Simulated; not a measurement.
# Pt2Zn6Sb3, r2SCAN with spin-orbit coupling: a self-consistent calculation at fixed positions

Program: an electronic-structure code (development build), plane waves with its own PAW datasets. The cell is a known structure type with other elements put in, at an estimated volume. It was generated, and needn't be a real material.

## Input

Lengths are in Å, energies in eV and positions fractional. Keys for the starting density, mixing and convergence are left out.

```yaml
crystal:
  lattice:
    - [3.876617, 6.714497, 0.0]
    - [-3.876617, 6.714497, 0.0]
    - [0.0, 0.0, 4.114046]
  atoms:
    - { symbol: Pt, position: [0.3333, 0.3334, 0.0] }
    - { symbol: Pt, position: [0.6667, 0.6666, 0.0] }
    - { symbol: Zn, position: [0.7128, 0.2872, 0.5] }
    - { symbol: Zn, position: [0.2872, 0.0, 0.5] }
    - { symbol: Zn, position: [0.0, 0.7128, 0.5] }
    - { symbol: Sb, position: [0.3871, 0.6129, 0.5] }
    - { symbol: Sb, position: [0.6129, 0.0, 0.5] }
    - { symbol: Sb, position: [0.0, 0.3871, 0.5] }
    - { symbol: Zn, position: [0.1916, 0.8084, 0.0] }
    - { symbol: Zn, position: [0.8084, 0.0, 0.0] }
    - { symbol: Zn, position: [0.0, 0.1916, 0.0] }
kpoints:
  mp_grid: { grid: [3, 3, 5], shift: [0.0, 0.0, 0.5] }
magnetization:
  noncollinear: true
  spin_orbit: true
scf:
  occupations: { method: fermi_dirac, width: 0.0524 }
hamiltonian:
  pseudopotentials: { kind: paw_fr }
  xc: r2scan
basis:
  ecutwfc: 500
```

## Result

- Free energy: -64425.4199 eV per cell, -5856.8564 eV per atom (its zero depends on the PAW datasets)
- Energy extrapolated to zero smearing: -64425.3997 eV per cell
- Valence electrons: 153
- k-points at the start of the run: 12
- Spin: spinor wavefunctions, with every site's spin moment under 0.01 μB

Electrons near each atom are the smooth valence density's integral over a sphere (radii in Å: Pt 1.40, Zn 1.40, Sb 1.40). The spheres may overlap, only waves up to 11 Å⁻¹ are summed, and the values aren't ionic charges.

| Atom | Electrons |
|---|---|
| Pt 1 | 16.72 |
| Pt 2 | 16.72 |
| Zn 3 | 11.24 |
| Zn 4 | 11.23 |
| Zn 5 | 11.24 |
| Sb 6 | 13.25 |
| Sb 7 | 13.25 |
| Sb 8 | 13.25 |
| Zn 9 | 11.41 |
| Zn 10 | 11.42 |
| Zn 11 | 11.41 |

Long-wave Fourier components of the smooth valence density, as its integral over the cell times exp(-iG·r), in electrons:

| h k l | d, Å | Re | Im |
|---|---|---|---|
| 0 1 0 | 6.715 | 1.75 | 0.00 |
| 1 0 0 | 6.715 | 1.77 | 0.00 |
| 1 1 0 | 6.715 | 1.77 | 0.00 |
| 0 0 1 | 4.114 | -5.47 | 0.00 |
| 1 -1 0 | 3.877 | -1.15 | 12.9 |
| 1 2 0 | 3.877 | -1.15 | 12.9 |
| 2 1 0 | 3.877 | -1.15 | -12.9 |
| 0 1 1 | 3.508 | 3.53 | 0.00 |
| 0 1 -1 | 3.508 | 3.53 | 0.00 |
| 1 0 1 | 3.508 | 3.55 | 0.00 |
| 1 0 -1 | 3.508 | 3.55 | 0.00 |
| 1 1 1 | 3.508 | 3.55 | 0.00 |
| 1 1 -1 | 3.508 | 3.55 | 0.00 |
| 0 2 0 | 3.357 | -10.7 | 0.00 |

This state isn't known to be the ground state.
